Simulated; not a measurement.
# Sn3NiCa, PBE: a self-consistent calculation at fixed positions

Program: an electronic-structure code (development build), plane waves with its own PAW datasets. The cell is a known structure type with other elements put in, then strained and with its atoms displaced. It was generated, and needn't be a real material.

## Input

Lengths are in Å, energies in eV and positions fractional. Keys for the starting density, mixing and convergence are left out.

```yaml
crystal:
  lattice:
    - [0.008364, 4.689754, -0.002689]
    - [4.68894, 0.008364, 0.009066]
    - [2.338248, 2.352145, -5.384869]
  atoms:
    - { symbol: Sn, position: [0.775486, 0.21419, 0.519829] }
    - { symbol: Sn, position: [0.209913, 0.764539, 0.50538] }
    - { symbol: Sn, position: [0.40534, 0.416264, 0.136941] }
    - { symbol: Ni, position: [0.664683, 0.695146, 0.666396] }
    - { symbol: Ca, position: [0.002384, 0.959072, 0.005161] }
kpoints:
  mp_grid: { grid: [4, 4, 4], shift: [0.0, 0.5, 0.0] }
magnetization:
  spin_polarized: false
scf:
  occupations: { method: methfessel_paxton, width: 0.0855 }
  lower_state_search: "off"
hamiltonian:
  pseudopotentials: { kind: paw }
  xc: pbe
basis:
  ecutwfc: 420
```

## Result

- Free energy: -25730.1436 eV per cell, -5146.0287 eV per atom (its zero depends on the PAW datasets)
- Energy extrapolated to zero smearing: -25730.1432 eV per cell
- Valence electrons: 70
- k-points at the start of the run: 32
- Spin: not polarised

Electrons near each atom are the smooth valence density's integral over a sphere (radii in Å: Sn 1.40, Ni 1.38, Ca 1.40). The spheres may overlap, only waves up to 11 Å⁻¹ are summed, and the values aren't ionic charges.

| Atom | Electrons |
|---|---|
| Sn 1 | 12.44 |
| Sn 2 | 12.39 |
| Sn 3 | 12.34 |
| Ni 4 | 17.98 |
| Ca 5 | 8.38 |

Long-wave Fourier components of the smooth valence density, as its integral over the cell times exp(-iG·r), in electrons:

| h k l | d, Å | Re | Im |
|---|---|---|---|
| 0 0 1 | 5.388 | -15.7 | 7.00 |
| 0 1 0 | 4.306 | -4.17 | 11.5 |
| 1 0 1 | 4.302 | -15.8 | -11.1 |
| 1 0 0 | 4.298 | -5.29 | 7.69 |
| 0 1 1 | 4.293 | -15.4 | -6.88 |
| 1 1 1 | 3.322 | 10.9 | 0.58 |
| 1 -1 0 | 3.310 | 12.1 | 2.04 |
| 0 1 -1 | 2.857 | 13.7 | -9.03 |
| 1 0 2 | 2.853 | 19.8 | 6.31 |
| 1 0 -1 | 2.850 | 15.3 | -7.84 |
| 0 1 2 | 2.846 | 16.5 | 5.84 |
| 1 1 0 | 2.830 | 15.3 | -0.22 |
| 1 1 2 | 2.825 | 22.2 | 8.27 |
| 1 -1 1 | 2.825 | 15.8 | 1.47 |

This state isn't known to be the ground state.
